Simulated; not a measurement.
# O8KOs4, r2SCAN: a self-consistent calculation at fixed positions

Program: an electronic-structure code (development build), plane waves with its own PAW datasets. The cell is a known structure type with other elements put in, at an estimated volume. It was generated, and needn't be a real material.

## Input

Lengths are in Å, energies in eV and positions fractional. Keys for the starting density, mixing and convergence are left out.

```yaml
crystal:
  lattice:
    - [0.0, 0.0, 3.16477]
    - [5.002198, -5.002198, 1.582385]
    - [5.002198, 5.002198, -1.582385]
  atoms:
    - { symbol: O, position: [0.1578, 0.388, 0.7036] }
    - { symbol: O, position: [0.5458, 0.2964, 0.388] }
    - { symbol: O, position: [0.8422, 0.612, 0.2964] }
    - { symbol: O, position: [0.4542, 0.7036, 0.612] }
    - { symbol: K, position: [0.5, 0.0, 0.0] }
    - { symbol: Os, position: [0.1677, 0.1825, 0.5179] }
    - { symbol: Os, position: [0.3502, 0.4821, 0.1825] }
    - { symbol: Os, position: [0.8323, 0.8175, 0.4821] }
    - { symbol: Os, position: [0.6498, 0.5179, 0.8175] }
    - { symbol: O, position: [0.1985, 0.9493, 0.3463] }
    - { symbol: O, position: [0.1478, 0.6537, 0.9493] }
    - { symbol: O, position: [0.8015, 0.0507, 0.6537] }
    - { symbol: O, position: [0.8522, 0.3463, 0.0507] }
kpoints:
  mp_grid: { grid: [6, 3, 3], shift: [0.5, 0.0, 0.0] }
magnetization:
  spin_polarized: false
scf:
  occupations: { method: gaussian, width: 0.1139 }
  lower_state_search: "off"
hamiltonian:
  pseudopotentials: { kind: paw }
  xc: r2scan
basis:
  ecutwfc: 500
```

## Result

- Free energy: -51674.1534 eV per cell, -3974.9349 eV per atom (its zero depends on the PAW datasets)
- Energy extrapolated to zero smearing: -51674.1406 eV per cell
- Valence electrons: 121
- k-points at the start of the run: 27
- Spin: not polarised

Electrons near each atom are the smooth valence density's integral over a sphere (radii in Å: O 0.95, K 1.40, Os 1.40). The spheres may overlap, only waves up to 11 Å⁻¹ are summed, and the values aren't ionic charges.

| Atom | Electrons |
|---|---|
| O 1 | 5.80 |
| O 2 | 5.80 |
| O 3 | 5.80 |
| O 4 | 5.80 |
| K 5 | 7.82 |
| Os 6 | 15.30 |
| Os 7 | 15.30 |
| Os 8 | 15.30 |
| Os 9 | 15.30 |
| O 10 | 5.75 |
| O 11 | 5.75 |
| O 12 | 5.75 |
| O 13 | 5.75 |

Long-wave Fourier components of the smooth valence density, as its integral over the cell times exp(-iG·r), in electrons:

| h k l | d, Å | Re | Im |
|---|---|---|---|
| 0 0 1 | 7.074 | -16.3 | 0.00 |
| 0 1 0 | 7.074 | -16.3 | 0.00 |
| 0 1 1 | 5.002 | -20.7 | 0.00 |
| 0 1 -1 | 5.002 | -20.7 | 0.00 |
| 0 0 2 | 3.537 | 10.0 | 0.00 |
| 0 2 0 | 3.537 | 10.0 | 0.00 |
| 0 1 2 | 3.164 | 15.9 | 0.00 |
| 0 1 -2 | 3.164 | 30.5 | 0.00 |
| 0 2 1 | 3.164 | 30.5 | 0.00 |
| 0 2 -1 | 3.164 | 15.9 | 0.00 |
| 1 0 0 | 3.017 | -2.17 | 0.00 |
| 1 0 -1 | 3.017 | -2.17 | 0.00 |
| 1 1 0 | 3.017 | -2.17 | 0.00 |
| 1 1 -1 | 3.017 | -2.17 | 0.00 |

This state isn't known to be the ground state.
